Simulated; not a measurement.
# SrO, PBE: a self-consistent calculation at fixed positions

Program: an electronic-structure code (development build), plane waves with its own PAW datasets. The system is an isolated atom, molecule or cluster in a periodic box.

## Input

Lengths are in Å, energies in eV and positions fractional. Keys for the starting density, mixing and convergence are left out.

```yaml
crystal:
  lattice:
    - [8.810359, 0.0, 0.0]
    - [0.0, 9.004879, 0.0]
    - [0.0, 0.0, 7.536141]
  atoms:
    - { symbol: Sr, position: [0.301423, 0.132134, 0.455265] }
    - { symbol: O, position: [0.29542, 0.876515, 0.526071] }
kpoints:
  mp_grid: { grid: [1, 1, 1], shift: [0.0, 0.0, 0.0] }
magnetization:
  spin_polarized: false
scf:
  occupations: { method: fermi_dirac }
  lower_state_search: "off"
hamiltonian:
  pseudopotentials: { kind: paw }
  xc: pbe
basis:
  ecutwfc: 420
```

## Result

- Free energy: -4108.5236 eV per cell, -2054.2618 eV per atom (its zero depends on the PAW datasets)
- Energy extrapolated to zero smearing: -4108.4511 eV per cell
- Valence electrons: 16
- k-points at the start of the run: 1
- Spin: not polarised

Electrons near each atom are the smooth valence density's integral over a sphere (radii in Å: Sr 1.40, O 0.95). The spheres may overlap, only waves up to 11 Å⁻¹ are summed, and the values aren't ionic charges.

| Atom | Electrons |
|---|---|
| Sr 1 | 8.02 |
| O 2 | 5.36 |

Long-wave Fourier components of the smooth valence density, as its integral over the cell times exp(-iG·r), in electrons:

| h k l | d, Å | Re | Im |
|---|---|---|---|
| 0 1 0 | 9.005 | 10.3 | -1.53 |
| 1 0 0 | 8.810 | -4.47 | -14.1 |
| 0 0 1 | 7.536 | -14.0 | -1.20 |
| 1 1 0 | 6.298 | -4.08 | -8.55 |
| 1 -1 0 | 6.298 | -1.67 | -9.70 |
| 0 1 1 | 5.779 | -11.3 | 0.44 |
| 0 1 -1 | 5.779 | -6.87 | 1.66 |
| 1 0 1 | 5.727 | 2.92 | 12.8 |
| 1 0 -1 | 5.727 | 4.96 | 12.1 |
| 1 1 1 | 4.832 | 3.49 | 9.87 |
| 1 1 -1 | 4.832 | 3.27 | 5.51 |
| 1 -1 1 | 4.832 | 0.56 | 6.78 |
| 1 -1 -1 | 4.832 | 2.90 | 10.3 |
| 0 2 0 | 4.502 | -0.40 | -0.72 |

This state isn't known to be the ground state.
